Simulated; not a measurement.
# Nb2S8Ag2Rb4, PBE: a self-consistent calculation at fixed positions

Program: an electronic-structure code (development build), plane waves with its own PAW datasets. The cell is a slab in vacuum. It was generated, and needn't be a real material.

## Input

Lengths are in Å, energies in eV and positions fractional. Keys for the starting density, mixing and convergence are left out.

```yaml
crystal:
  lattice:
    - [7.380459, 0.0, 0.0]
    - [1.915249, 12.052077, 0.0]
    - [0.0, 0.0, 16.239915]
  atoms:
    - { symbol: Nb, position: [0.379884, 0.287505, 0.124079] }
    - { symbol: Nb, position: [0.941712, 0.803297, 0.195278] }
    - { symbol: S, position: [0.095009, 0.377126, 0.067346] }
    - { symbol: S, position: [0.553417, 0.399202, 0.148374] }
    - { symbol: S, position: [0.483633, 0.153467, 0.033976] }
    - { symbol: S, position: [0.256779, 0.207123, 0.24568] }
    - { symbol: S, position: [0.190097, 0.713534, 0.257683] }
    - { symbol: S, position: [0.713775, 0.686717, 0.181562] }
    - { symbol: S, position: [0.785165, 0.95275, 0.275722] }
    - { symbol: S, position: [0.01189, 0.894991, 0.083306] }
    - { symbol: Ag, position: [0.494869, 0.338201, 0.277194] }
    - { symbol: Ag, position: [0.762528, 0.774818, 0.034306] }
    - { symbol: Rb, position: [0.960477, 0.460456, 0.255287] }
    - { symbol: Rb, position: [0.881564, 0.142194, 0.145499] }
    - { symbol: Rb, position: [0.308578, 0.622949, 0.066222] }
    - { symbol: Rb, position: [0.414737, 0.933532, 0.188459] }
kpoints:
  mp_grid: { grid: [3, 2, 1], shift: [0.0, 0.5, 0.0] }
magnetization:
  spin_polarized: false
scf:
  occupations: { method: fermi_dirac }
  lower_state_search: "off"
hamiltonian:
  pseudopotentials: { kind: paw }
  xc: pbe
basis:
  ecutwfc: 420
```

## Result

- Free energy: -44582.2418 eV per cell, -2786.3901 eV per atom (its zero depends on the PAW datasets)
- Energy extrapolated to zero smearing: -44582.2297 eV per cell
- Valence electrons: 148
- k-points at the start of the run: 3
- Spin: not polarised

Electrons near each atom are the smooth valence density's integral over a sphere (radii in Å: Nb 1.40, S 1.32, Ag 1.40, Rb 1.40). The spheres may overlap, only waves up to 11 Å⁻¹ are summed, and the values aren't ionic charges.

| Atom | Electrons |
|---|---|
| Nb 1 | 11.85 |
| Nb 2 | 11.61 |
| S 3 | 5.24 |
| S 4 | 5.78 |
| S 5 | 5.34 |
| S 6 | 5.27 |
| S 7 | 5.37 |
| S 8 | 5.28 |
| S 9 | 5.26 |
| S 10 | 5.41 |
| Ag 11 | 18.08 |
| Ag 12 | 17.86 |
| Rb 13 | 7.45 |
| Rb 14 | 7.46 |
| Rb 15 | 7.44 |
| Rb 16 | 7.46 |

Long-wave Fourier components of the smooth valence density, as its integral over the cell times exp(-iG·r), in electrons:

| h k l | d, Å | Re | Im |
|---|---|---|---|
| 0 0 1 | 16.240 | 65.6 | -104 |
| 0 1 0 | 12.052 | -3.97 | 1.09 |
| 0 1 1 | 9.678 | -4.13 | 17.2 |
| 0 1 -1 | 9.678 | 10.8 | 7.11 |
| 0 0 2 | 8.120 | -29.5 | -57.4 |
| 1 0 0 | 7.289 | -8.82 | 7.00 |
| 0 1 2 | 6.734 | 11.7 | 12.7 |
| 0 1 -2 | 6.734 | -0.49 | 21.4 |
| 1 1 0 | 6.722 | -15.7 | 43.7 |
| 1 0 1 | 6.650 | 0.48 | 14.1 |
| 1 0 -1 | 6.650 | -0.38 | -0.04 |
| 1 1 1 | 6.211 | 14.9 | 18.7 |
| 1 1 -1 | 6.211 | -46.9 | 12.8 |
| 0 2 0 | 6.026 | -38.9 | 30.8 |

This state isn't known to be the ground state.
